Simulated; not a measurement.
# NdRh2Ge2, a composed functional: a self-consistent calculation at fixed positions

Program: an electronic-structure code (development build), plane waves with its own PAW datasets. The cell is a known structure type with other elements put in, at an estimated volume. It was generated, and needn't be a real material.

## Input

Lengths are in Å, energies in eV and positions fractional. Keys for the starting density, mixing and convergence are left out.

```yaml
crystal:
  lattice:
    - [0.0, 4.157728, 0.0]
    - [4.157728, 0.0, 0.0]
    - [2.078864, 2.078864, -5.182578]
  atoms:
    - { symbol: Nd, position: [0.0, 0.0, 0.0] }
    - { symbol: Rh, position: [0.75, 0.25, 0.5] }
    - { symbol: Rh, position: [0.25, 0.75, 0.5] }
    - { symbol: Ge, position: [0.375, 0.375, 0.25] }
    - { symbol: Ge, position: [0.625, 0.625, 0.75] }
kpoints:
  mp_grid: { grid: [5, 5, 4], shift: [0.0, 0.0, 0.0] }
magnetization:
  spin_polarized: false
scf:
  occupations: { method: methfessel_paxton, width: 0.029 }
hamiltonian:
  pseudopotentials: { kind: paw }
  xc: { exchange: r2scan, correlation: pbe }
basis:
  ecutwfc: 500
```

## Result

- Free energy: -28780.0737 eV per cell, -5756.0147 eV per atom (its zero depends on the PAW datasets)
- Energy extrapolated to zero smearing: -28780.0739 eV per cell
- Valence electrons: 76
- k-points at the start of the run: 51 (the crystal's symmetry wasn't imposed)
- Spin: not polarised

Electrons near each atom are the smooth valence density's integral over a sphere (radii in Å: Nd 1.40, Rh 1.40, Ge 1.40). The spheres may overlap, only waves up to 11 Å⁻¹ are summed, and the values aren't ionic charges.

| Atom | Electrons |
|---|---|
| Nd 1 | 11.53 |
| Rh 2 | 16.52 |
| Rh 3 | 16.52 |
| Ge 4 | 13.44 |
| Ge 5 | 13.44 |

Long-wave Fourier components of the smooth valence density, as its integral over the cell times exp(-iG·r), in electrons:

| h k l | d, Å | Re | Im |
|---|---|---|---|
| 0 0 1 | 5.183 | -18.4 | 0.00 |
| 0 1 0 | 3.859 | -7.01 | 0.00 |
| 0 1 1 | 3.859 | -7.01 | 0.00 |
| 1 0 0 | 3.859 | -7.00 | 0.00 |
| 1 0 1 | 3.859 | -7.00 | 0.00 |
| 1 1 1 | 2.940 | 4.30 | 0.00 |
| 1 -1 0 | 2.940 | 4.30 | 0.00 |
| 0 1 2 | 2.657 | 18.2 | 0.00 |
| 0 1 -1 | 2.657 | 18.2 | 0.00 |
| 1 0 2 | 2.657 | 18.2 | 0.00 |
| 1 0 -1 | 2.657 | 18.2 | 0.00 |
| 0 0 2 | 2.591 | 6.04 | 0.00 |
| 1 1 0 | 2.557 | 23.6 | 0.00 |
| 1 1 2 | 2.557 | 23.6 | 0.00 |

A later search on this cell and these settings reached a state 2.6 meV per atom lower, so the state above isn't the ground state.
